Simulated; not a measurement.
# F15Ag4Na4, r2SCAN: a self-consistent calculation at fixed positions

Program: an electronic-structure code (development build), plane waves with its own PAW datasets. The cell is a crystal's, with a point defect. It was generated, and needn't be a real material.

## Input

Lengths are in Å, energies in eV and positions fractional. Keys for the starting density, mixing and convergence are left out.

```yaml
crystal:
  lattice:
    - [-2.777001, 2.780266, 5.319531]
    - [5.60528, 0.038333, 0.006791]
    - [2.853667, 8.408691, -5.314928]
  atoms:
    - { symbol: F, position: [0.011376, 0.311292, 0.771222] }
    - { symbol: F, position: [0.538882, 0.312297, 0.267731] }
    - { symbol: F, position: [0.244387, 0.426122, 0.014636] }
    - { symbol: F, position: [0.768791, 0.423809, 0.514155] }
    - { symbol: F, position: [0.350646, 0.924632, 0.089967] }
    - { symbol: F, position: [0.883012, 0.975162, 0.597333] }
    - { symbol: F, position: [0.113045, 0.8421, 0.837016] }
    - { symbol: F, position: [0.582701, 0.769523, 0.358994] }
    - { symbol: F, position: [0.206302, 0.506576, 0.477018] }
    - { symbol: F, position: [0.704527, 0.537767, 0.988691] }
    - { symbol: F, position: [0.462939, 0.679488, 0.736503] }
    - { symbol: F, position: [0.98969, 0.70686, 0.23049] }
    - { symbol: F, position: [0.409725, 0.227203, 0.647135] }
    - { symbol: F, position: [0.879115, 0.19322, 0.160079] }
    - { symbol: F, position: [0.133589, 0.042206, 0.394547] }
    - { symbol: Ag, position: [0.247096, 0.026724, 0.24609] }
    - { symbol: Ag, position: [0.712053, 0.972596, 0.738587] }
    - { symbol: Ag, position: [0.997547, 0.512818, 0.996394] }
    - { symbol: Ag, position: [0.481441, 0.45124, 0.498235] }
    - { symbol: Na, position: [0.380914, 0.228638, 0.883928] }
    - { symbol: Na, position: [0.897189, 0.254918, 0.387487] }
    - { symbol: Na, position: [0.124923, 0.761129, 0.617285] }
    - { symbol: Na, position: [0.653155, 0.761647, 0.123838] }
kpoints:
  mp_grid: { grid: [3, 4, 2], shift: [0.5, 0.5, 0.5] }
magnetization:
  spin_polarized: false
scf:
  occupations: { method: fermi_dirac }
  lower_state_search: "off"
hamiltonian:
  pseudopotentials: { kind: paw }
  xc: r2scan
basis:
  ecutwfc: 500
```

## Result

- Free energy: -48512.7993 eV per cell, -2109.2521 eV per atom (its zero depends on the PAW datasets)
- Energy extrapolated to zero smearing: -48512.6984 eV per cell
- Valence electrons: 217
- k-points at the start of the run: 12
- Spin: not polarised

Electrons near each atom are the smooth valence density's integral over a sphere (radii in Å: F 0.96, Ag 1.40, Na 1.40). The spheres may overlap, only waves up to 11 Å⁻¹ are summed, and the values aren't ionic charges.

| Atom | Electrons |
|---|---|
| F 1 | 6.64 |
| F 2 | 6.68 |
| F 3 | 6.72 |
| F 4 | 6.70 |
| F 5 | 6.66 |
| F 6 | 6.68 |
| F 7 | 6.66 |
| F 8 | 6.71 |
| F 9 | 6.71 |
| F 10 | 6.69 |
| F 11 | 6.79 |
| F 12 | 6.70 |
| F 13 | 6.87 |
| F 14 | 6.65 |
| F 15 | 6.73 |
| Ag 16 | 18.38 |
| Ag 17 | 18.34 |
| Ag 18 | 18.27 |
| Ag 19 | 19.13 |
| Na 20 | 8.28 |
| Na 21 | 8.40 |
| Na 22 | 8.24 |
| Na 23 | 8.26 |

Long-wave Fourier components of the smooth valence density, as the integral over the cell of the density times exp(-iG·r), in electrons:

| h k l | d, Å | Re | Im |
|---|---|---|---|
| 0 0 1 | 9.900 | -7.31 | -4.21 |
| 1 0 0 | 5.994 | 3.55 | -7.72 |
| 1 0 -1 | 5.322 | 27.2 | -0.57 |
| 0 1 0 | 4.964 | -5.58 | -5.71 |
| 1 -1 -1 | 4.954 | 0.78 | -3.16 |
| 1 0 1 | 4.953 | 5.08 | -5.19 |
| 0 0 2 | 4.950 | 0.80 | -6.90 |
| 0 1 1 | 4.906 | -8.24 | 7.61 |
| 1 -1 0 | 4.851 | 8.26 | -7.74 |
| 1 -1 -2 | 4.104 | -3.46 | -8.61 |
| 0 1 -1 | 4.082 | 0.64 | 10.8 |
| 0 1 2 | 3.987 | -51.2 | -15.7 |
| 1 0 -2 | 3.978 | -4.29 | -5.70 |
| 1 -1 1 | 3.933 | -43.9 | -6.19 |

This state isn't known to be the ground state.
